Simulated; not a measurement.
# Mg4Zn8, PBE: a self-consistent calculation at fixed positions

Program: an electronic-structure code (development build), plane waves with its own PAW datasets. The cell is a slab in vacuum. It was generated, and needn't be a real material.

## Input

Lengths are in Å, energies in eV and positions fractional. Keys for the starting density, mixing and convergence are left out.

```yaml
crystal:
  lattice:
    - [8.531203, 0.0, 0.0]
    - [0.00616, -8.985971, 0.0]
    - [0.0, 0.0, 13.929292]
  atoms:
    - { symbol: Mg, position: [0.089062, 0.702636, 0.136067] }
    - { symbol: Mg, position: [0.596604, 0.055878, 0.134703] }
    - { symbol: Mg, position: [0.446733, 0.701703, 0.146734] }
    - { symbol: Mg, position: [0.926167, 0.06102, 0.138963] }
    - { symbol: Zn, position: [0.984939, 0.396532, 0.148392] }
    - { symbol: Zn, position: [0.475427, 0.380585, 0.14247] }
    - { symbol: Zn, position: [0.274294, 0.938108, 0.050658] }
    - { symbol: Zn, position: [0.771324, 0.542978, 0.152233] }
    - { symbol: Zn, position: [0.25302, 0.443553, 0.044946] }
    - { symbol: Zn, position: [0.741068, 0.301752, 0.021984] }
    - { symbol: Zn, position: [0.243378, 0.191457, 0.136575] }
    - { symbol: Zn, position: [0.737327, 0.814263, 0.044971] }
kpoints:
  mp_grid: { grid: [2, 2, 1], shift: [0.5, 0.0, 0.0] }
magnetization:
  spin_polarized: false
scf:
  occupations: { method: fermi_dirac }
  lower_state_search: "off"
hamiltonian:
  pseudopotentials: { kind: paw }
  xc: pbe
basis:
  ecutwfc: 420
```

## Result

- Free energy: -34240.4576 eV per cell, -2853.3715 eV per atom (its zero depends on the PAW datasets)
- Energy extrapolated to zero smearing: -34240.3641 eV per cell
- Valence electrons: 136
- k-points at the start of the run: 2
- Spin: not polarised

Electrons near each atom are the smooth valence density's integral over a sphere (radii in Å: Mg 1.40, Zn 1.40). The spheres may overlap, only waves up to 11 Å⁻¹ are summed, and the values aren't ionic charges.

| Atom | Electrons |
|---|---|
| Mg 1 | 8.75 |
| Mg 2 | 8.80 |
| Mg 3 | 8.77 |
| Mg 4 | 8.76 |
| Zn 5 | 11.16 |
| Zn 6 | 11.10 |
| Zn 7 | 10.96 |
| Zn 8 | 11.11 |
| Zn 9 | 11.09 |
| Zn 10 | 10.90 |
| Zn 11 | 11.10 |
| Zn 12 | 10.92 |

Long-wave Fourier components of the smooth valence density, as its integral over the cell times exp(-iG·r), in electrons:

| h k l | d, Å | Re | Im |
|---|---|---|---|
| 0 0 1 | 13.929 | 99.2 | -78.8 |
| 0 1 0 | 8.986 | -11.6 | -11.0 |
| 1 0 0 | 8.531 | -1.65 | 0.79 |
| 0 1 1 | 7.551 | -12.4 | 2.07 |
| 0 1 -1 | 7.551 | 0.84 | -16.9 |
| 1 0 1 | 7.275 | -3.08 | -0.33 |
| 1 0 -1 | 7.275 | -1.46 | 0.81 |
| 0 0 2 | 6.965 | 21.0 | -100 |
| 1 1 0 | 6.189 | -5.04 | -3.40 |
| 1 -1 0 | 6.185 | -0.28 | -0.78 |
| 1 1 1 | 5.656 | -6.72 | 4.12 |
| 1 1 -1 | 5.656 | 0.70 | -5.56 |
| 1 -1 1 | 5.653 | -2.35 | -1.77 |
| 1 -1 -1 | 5.653 | 0.28 | 2.17 |

This state isn't known to be the ground state.
